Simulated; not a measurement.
# O6HfNa2H6, PBE: a self-consistent calculation at fixed positions

Program: an electronic-structure code (development build), plane waves with its own PAW datasets. The cell matches entry 1522053 of the Crystallography Open Database, at 0.990 times its volume per atom.

## Input

Lengths are in Å, energies in eV and positions fractional. Keys for the starting density, mixing and convergence are left out.

```yaml
crystal:
  lattice:
    - [2.99022, 1.726405, 4.718778]
    - [-2.99022, 1.726405, 4.718778]
    - [0.0, -3.45281, 4.718778]
  atoms:
    - { symbol: O, position: [0.587, 0.866, 0.29] }
    - { symbol: O, position: [0.29, 0.587, 0.866] }
    - { symbol: O, position: [0.866, 0.29, 0.587] }
    - { symbol: O, position: [0.413, 0.134, 0.71] }
    - { symbol: O, position: [0.71, 0.413, 0.134] }
    - { symbol: O, position: [0.134, 0.71, 0.413] }
    - { symbol: Hf, position: [0.5, 0.5, 0.5] }
    - { symbol: Na, position: [0.8323, 0.8324, 0.8323] }
    - { symbol: Na, position: [0.1677, 0.1676, 0.1677] }
    - { symbol: H, position: [0.64, 0.94, 0.37] }
    - { symbol: H, position: [0.37, 0.64, 0.94] }
    - { symbol: H, position: [0.94, 0.37, 0.64] }
    - { symbol: H, position: [0.36, 0.06, 0.63] }
    - { symbol: H, position: [0.63, 0.36, 0.06] }
    - { symbol: H, position: [0.06, 0.63, 0.36] }
kpoints:
  mp_grid: { grid: [4, 4, 4], shift: [0.5, 0.5, 0.5] }
magnetization:
  spin_polarized: false
scf:
  occupations: { method: fermi_dirac }
  lower_state_search: "off"
hamiltonian:
  pseudopotentials: { kind: paw }
  xc: pbe
basis:
  ecutwfc: 420
```

## Result

- Free energy: -22203.6455 eV per cell, -1480.2430 eV per atom (its zero depends on the PAW datasets)
- Energy extrapolated to zero smearing: -22203.6455 eV per cell
- Valence electrons: 86
- k-points at the start of the run: 32
- Spin: not polarised

Electrons near each atom are the smooth valence density's integral over a sphere (radii in Å: O 0.95, Hf 1.40, Na 1.40, H 0.66). The spheres may overlap, only waves up to 11 Å⁻¹ are summed, and the values aren't ionic charges.

| Atom | Electrons |
|---|---|
| O 1 | 5.88 |
| O 2 | 5.88 |
| O 3 | 5.88 |
| O 4 | 5.88 |
| O 5 | 5.88 |
| O 6 | 5.88 |
| Hf 7 | 24.44 |
| Na 8 | 8.38 |
| Na 9 | 8.38 |
| H 10 | 1.02 |
| H 11 | 1.02 |
| H 12 | 1.02 |
| H 13 | 1.02 |
| H 14 | 1.02 |
| H 15 | 1.02 |

Long-wave Fourier components of the smooth valence density, as its integral over the cell times exp(-iG·r), in electrons:

| h k l | d, Å | Re | Im |
|---|---|---|---|
| 0 0 1 | 4.864 | -19.3 | 0.00 |
| 1 0 0 | 4.864 | -19.3 | 0.00 |
| 0 1 0 | 4.864 | -19.3 | 0.00 |
| 1 1 1 | 4.719 | -34.3 | 0.00 |
| 1 1 0 | 4.180 | 15.9 | 0.00 |
| 1 0 1 | 4.180 | 15.9 | 0.00 |
| 0 1 1 | 4.180 | 15.9 | 0.00 |
| 0 1 -1 | 2.990 | 16.9 | 0.00 |
| 1 0 -1 | 2.990 | 16.9 | 0.00 |
| 1 -1 0 | 2.990 | 16.9 | 0.00 |
| 1 1 2 | 2.922 | 7.69 | 0.00 |
| 2 1 1 | 2.922 | 7.69 | 0.00 |
| 1 2 1 | 2.922 | 7.68 | 0.00 |
| 1 1 -1 | 2.547 | -3.83 | 0.00 |

This state isn't known to be the ground state.
